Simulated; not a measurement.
# ScYO4, BLYP: a self-consistent calculation at fixed positions

Program: an electronic-structure code (development build), plane waves with its own PAW datasets. The cell is a known structure type with other elements put in, at an estimated volume. It was generated, and needn't be a real material.

## Input

Lengths are in Å, energies in eV and positions fractional. Keys for the starting density, mixing and convergence are left out.

```yaml
crystal:
  lattice:
    - [2.607548, 2.796213, 0.0]
    - [2.607548, -2.796213, 0.0]
    - [0.0, 0.0, -5.480221]
  atoms:
    - { symbol: Sc, position: [0.0, 0.0, 0.0] }
    - { symbol: "Y", position: [0.5, 0.5, 0.5] }
    - { symbol: O, position: [0.5, 0.0, 0.75] }
    - { symbol: O, position: [0.0, 0.5, 0.25] }
    - { symbol: O, position: [0.5, 0.0, 0.25] }
    - { symbol: O, position: [0.0, 0.5, 0.75] }
kpoints:
  mp_grid: { grid: [5, 5, 4], shift: [0.0, 0.0, 0.0] }
magnetization:
  spin_polarized: false
scf:
  occupations: { method: fermi_dirac, width: 0.0313 }
  lower_state_search: "off"
hamiltonian:
  pseudopotentials: { kind: paw }
  xc: blyp
basis:
  ecutwfc: 420
```

## Result

- Free energy: -8286.7075 eV per cell, -1381.1179 eV per atom (its zero depends on the PAW datasets)
- Energy extrapolated to zero smearing: -8286.6937 eV per cell
- Valence electrons: 46
- k-points at the start of the run: 27
- Spin: not polarised

Electrons near each atom are the smooth valence density's integral over a sphere (radii in Å: Sc 1.40, Y 1.40, O 0.95). The spheres may overlap, only waves up to 11 Å⁻¹ are summed, and the values aren't ionic charges.

| Atom | Electrons |
|---|---|
| Sc 1 | 9.35 |
| Y 2 | 8.94 |
| O 3 | 5.56 |
| O 4 | 5.56 |
| O 5 | 5.56 |
| O 6 | 5.56 |

Long-wave Fourier components of the smooth valence density, as its integral over the cell times exp(-iG·r), in electrons:

| h k l | d, Å | Re | Im |
|---|---|---|---|
| 0 0 1 | 5.480 | 0.49 | 0.00 |
| 0 1 0 | 3.814 | 0.74 | 0.00 |
| 1 0 0 | 3.814 | 0.74 | 0.00 |
| 0 1 1 | 3.131 | 12.0 | 0.00 |
| 0 1 -1 | 3.131 | 12.0 | 0.00 |
| 1 0 1 | 3.131 | 12.0 | 0.00 |
| 1 0 -1 | 3.131 | 12.0 | 0.00 |
| 1 -1 0 | 2.796 | -6.38 | 0.00 |
| 0 0 2 | 2.740 | -6.36 | 0.00 |
| 1 1 0 | 2.607 | -6.39 | 0.00 |
| 1 -1 1 | 2.491 | 1.10 | 0.00 |
| 1 -1 -1 | 2.491 | 1.10 | 0.00 |
| 1 1 1 | 2.355 | 1.13 | 0.00 |
| 1 1 -1 | 2.355 | 1.13 | 0.00 |

This state isn't known to be the ground state.
